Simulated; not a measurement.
# Au4Ag4Te8, a composed functional: a self-consistent calculation at fixed positions

Program: an electronic-structure code (development build), plane waves with its own PAW datasets. The cell is a slab in vacuum. It was generated, and needn't be a real material.

## Input

Lengths are in Å, energies in eV and positions fractional. Keys for the starting density, mixing and convergence are left out.

```yaml
crystal:
  lattice:
    - [4.518008, 0.0, 0.0]
    - [-0.173459, 7.655565, 0.0]
    - [0.0, 0.0, 25.9338577]
  atoms:
    - { symbol: Au, position: [0.032866, 0.007717, 0.34020037] }
    - { symbol: Au, position: [0.056516, 0.980593, 0.5409429] }
    - { symbol: Au, position: [0.01717, 0.493269, 0.35297186] }
    - { symbol: Au, position: [0.993735, 0.455992, 0.53971822] }
    - { symbol: Ag, position: [0.536475, 0.006292, 0.45041313] }
    - { symbol: Ag, position: [0.546827, 0.976802, 0.64599497] }
    - { symbol: Ag, position: [0.530776, 0.511425, 0.44777151] }
    - { symbol: Ag, position: [0.494702, 0.466599, 0.64291382] }
    - { symbol: Te, position: [0.046342, 0.239961, 0.4774369] }
    - { symbol: Te, position: [0.014734, 0.185773, 0.67224313] }
    - { symbol: Te, position: [0.992321, 0.72301, 0.4242002] }
    - { symbol: Te, position: [0.990503, 0.695072, 0.61764159] }
    - { symbol: Te, position: [0.536172, 0.265155, 0.37916866] }
    - { symbol: Te, position: [0.600568, 0.208155, 0.57304078] }
    - { symbol: Te, position: [0.538137, 0.733178, 0.32775687] }
    - { symbol: Te, position: [0.46954, 0.696262, 0.53782579] }
kpoints:
  mp_grid: { grid: [4, 3, 1], shift: [0.5, 0.0, 0.0] }
magnetization:
  spin_polarized: false
scf:
  occupations: { method: gaussian, width: 0.211 }
  lower_state_search: "off"
hamiltonian:
  pseudopotentials: { kind: paw }
  xc: { exchange: r2scan, correlation: pbe }
efield:
  axis: 3
  dipole_correction: true
basis:
  ecutwfc: 500
```

## Result

- Free energy: -139008.1311 eV per cell, -8688.0082 eV per atom (its zero depends on the PAW datasets)
- Energy extrapolated to zero smearing: -139008.0393 eV per cell
- Valence electrons: 280
- k-points at the start of the run: 6
- Spin: not polarised

Electrons near each atom are the smooth valence density's integral over a sphere (radii in Å: Au 1.40, Ag 1.40, Te 1.40). The spheres may overlap, only waves up to 11 Å⁻¹ are summed, and the values aren't ionic charges.

| Atom | Electrons |
|---|---|
| Au 1 | 17.63 |
| Au 2 | 17.88 |
| Au 3 | 17.83 |
| Au 4 | 18.17 |
| Ag 5 | 17.98 |
| Ag 6 | 18.04 |
| Ag 7 | 18.20 |
| Ag 8 | 17.97 |
| Te 9 | 14.38 |
| Te 10 | 14.05 |
| Te 11 | 14.13 |
| Te 12 | 14.15 |
| Te 13 | 14.14 |
| Te 14 | 14.14 |
| Te 15 | 13.95 |
| Te 16 | 14.12 |

Long-wave Fourier components of the smooth valence density, as the integral over the cell of the density times exp(-iG·r), in electrons:

| h k l | d, Å | Re | Im |
|---|---|---|---|
| 0 0 1 | 25.934 | -215 | -2.62 |
| 0 0 2 | 12.967 | 71.9 | 0.35 |
| 0 0 3 | 8.645 | 39.1 | 4.98 |
| 0 1 0 | 7.656 | -3.83 | -5.02 |
| 0 1 1 | 7.342 | 19.0 | 9.99 |
| 0 1 -1 | 7.342 | -7.41 | -1.20 |
| 0 1 2 | 6.592 | -16.2 | -9.78 |
| 0 1 -2 | 6.592 | 0.72 | 3.65 |
| 0 0 4 | 6.484 | -54.3 | -6.80 |
| 0 1 3 | 5.731 | -5.39 | 5.45 |
| 0 1 -3 | 5.731 | 12.0 | -0.77 |
| 0 0 5 | 5.187 | 1.72 | 2.13 |
| 0 1 4 | 4.948 | 22.7 | -1.70 |
| 0 1 -4 | 4.948 | -9.33 | -4.94 |

This state isn't known to be the ground state.
